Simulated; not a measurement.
# Li3LaSb2, ωPBEh: a self-consistent calculation at fixed positions

Program: an electronic-structure code (development build), plane waves with its own PAW datasets. The cell is a known structure type with other elements put in, then strained and with its atoms displaced. It was generated, and needn't be a real material.

## Input

Lengths are in Å, energies in eV and positions fractional. Keys for the starting density, mixing and convergence are left out.

```yaml
crystal:
  lattice:
    - [4.718453, -0.00538, 0.012821]
    - [-2.363886, 4.023494, 0.034954]
    - [0.020572, 0.076641, 7.453609]
  atoms:
    - { symbol: Li, position: [0.332832, 0.699539, 0.632441] }
    - { symbol: Li, position: [0.646683, 0.31274, 0.358496] }
    - { symbol: Li, position: [0.99236, 0.98354, 0.503612] }
    - { symbol: La, position: [0.042561, 0.031705, 0.020788] }
    - { symbol: Sb, position: [0.293611, 0.607153, 0.257186] }
    - { symbol: Sb, position: [0.645251, 0.29868, 0.728418] }
kpoints:
  mp_grid: { grid: [3, 3, 1], shift: [0, 0, 0] }
magnetization:
  spin_polarized: false
scf:
  occupations: { method: fermi_dirac, width: 0.0556 }
hamiltonian:
  pseudopotentials: { kind: paw }
  xc: wpbeh
basis:
  ecutwfc: 420
```

## Result

The hybrid ran on the mesh above. Its free energy and density were then corrected to a 5×5×3 mesh, by adding the change that a PBE run showed between the two meshes.

- Free energy: -19840.8732 eV per cell, -3306.8122 eV per atom (its zero depends on the PAW datasets)
- Valence electrons: 50
- k-points at the start of the run: 5
- Spin: not polarised

Electrons near each atom are the smooth valence density's integral over a sphere (radii in Å: Li 1.40, La 1.40, Sb 1.40). The spheres may overlap, only waves up to 11 Å⁻¹ are summed, and the values aren't ionic charges.

| Atom | Electrons |
|---|---|
| Li 1 | 2.79 |
| Li 2 | 2.79 |
| Li 3 | 2.51 |
| La 4 | 8.11 |
| Sb 5 | 13.30 |
| Sb 6 | 13.22 |

Long-wave Fourier components of the smooth valence density, as its integral over the cell times exp(-iG·r), in electrons:

| h k l | d, Å | Re | Im |
|---|---|---|---|
| 0 0 1 | 7.452 | 0.32 | -1.27 |
| 1 -1 0 | 4.074 | -5.14 | 0.32 |
| 1 0 0 | 4.065 | -4.33 | -3.55 |
| 0 1 0 | 4.020 | -5.57 | -4.56 |
| 0 0 2 | 3.726 | -14.0 | -3.41 |
| 1 0 1 | 3.592 | -10.2 | -5.80 |
| 1 -1 -1 | 3.583 | -9.65 | 3.23 |
| 0 1 1 | 3.569 | 17.6 | 4.23 |
| 1 -1 1 | 3.566 | 20.8 | -2.05 |
| 1 0 -1 | 3.546 | 20.6 | 1.90 |
| 0 1 -1 | 3.508 | -8.28 | -4.73 |
| 1 0 2 | 2.768 | 11.6 | 0.73 |
| 0 1 2 | 2.761 | 14.5 | 1.23 |
| 1 -1 -2 | 2.757 | 12.6 | -1.51 |

This state isn't known to be the ground state.
